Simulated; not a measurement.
# Ag4Cd4, PBE: a self-consistent calculation at fixed positions

Program: an electronic-structure code (development build), plane waves with its own PAW datasets. The cell is strained, with displaced atoms. It was generated, and needn't be a real material.

## Input

Lengths are in Å, energies in eV and positions fractional. Keys for the starting density, mixing and convergence are left out.

```yaml
crystal:
  lattice:
    - [6.588353, 3.48169, -0.017033]
    - [0.00294, 6.957501, -0.140761]
    - [0.026674, -0.070381, 3.335075]
  atoms:
    - { symbol: Ag, position: [0.005597, 0.00112, 0.025369] }
    - { symbol: Ag, position: [0.985077, 0.490823, 0.021448] }
    - { symbol: Ag, position: [0.511368, 0.241122, 0.957883] }
    - { symbol: Ag, position: [0.529828, 0.728772, 0.949171] }
    - { symbol: Cd, position: [0.28458, 0.101324, 0.495875] }
    - { symbol: Cd, position: [0.205885, 0.636603, 0.487373] }
    - { symbol: Cd, position: [0.759844, 0.357821, 0.537209] }
    - { symbol: Cd, position: [0.735718, 0.895672, 0.526017] }
kpoints:
  mp_grid: { grid: [3, 3, 5], shift: [0.5, 0.5, 0.0] }
magnetization:
  spin_polarized: false
scf:
  occupations: { method: fermi_dirac }
  lower_state_search: "off"
hamiltonian:
  pseudopotentials: { kind: paw }
  xc: pbe
basis:
  ecutwfc: 420
```

## Result

- Free energy: -63379.9469 eV per cell, -7922.4934 eV per atom (its zero depends on the PAW datasets)
- Energy extrapolated to zero smearing: -63379.9135 eV per cell
- Valence electrons: 156
- k-points at the start of the run: 23
- Spin: not polarised

Electrons near each atom are the smooth valence density's integral over a sphere (radii in Å: Ag 1.40, Cd 1.40). The spheres may overlap, only waves up to 11 Å⁻¹ are summed, and the values aren't ionic charges.

| Atom | Electrons |
|---|---|
| Ag 1 | 18.08 |
| Ag 2 | 18.07 |
| Ag 3 | 18.12 |
| Ag 4 | 18.07 |
| Cd 5 | 18.76 |
| Cd 6 | 18.74 |
| Cd 7 | 18.84 |
| Cd 8 | 18.84 |

Long-wave Fourier components of the smooth valence density, as its integral over the cell times exp(-iG·r), in electrons:

| h k l | d, Å | Re | Im |
|---|---|---|---|
| 1 0 0 | 6.586 | 0.81 | 6.48 |
| 1 1 0 | 6.152 | -3.06 | 1.03 |
| 0 1 0 | 6.146 | 4.38 | -1.36 |
| 2 1 0 | 3.715 | 10.5 | 3.14 |
| 1 -1 0 | 3.710 | -9.16 | -4.97 |
| 1 2 0 | 3.477 | -3.05 | 1.00 |
| 0 0 1 | 3.333 | -4.08 | 8.01 |
| 2 0 0 | 3.293 | -0.79 | -7.60 |
| 2 2 0 | 3.076 | -3.96 | 3.39 |
| 0 2 0 | 3.073 | 3.06 | -3.57 |
| 1 0 1 | 2.993 | -6.95 | -7.54 |
| 0 1 -1 | 2.985 | -6.24 | -0.68 |
| 1 1 -1 | 2.967 | 0.26 | -5.46 |
| 1 0 -1 | 2.954 | 8.08 | 14.6 |

This state isn't known to be the ground state.
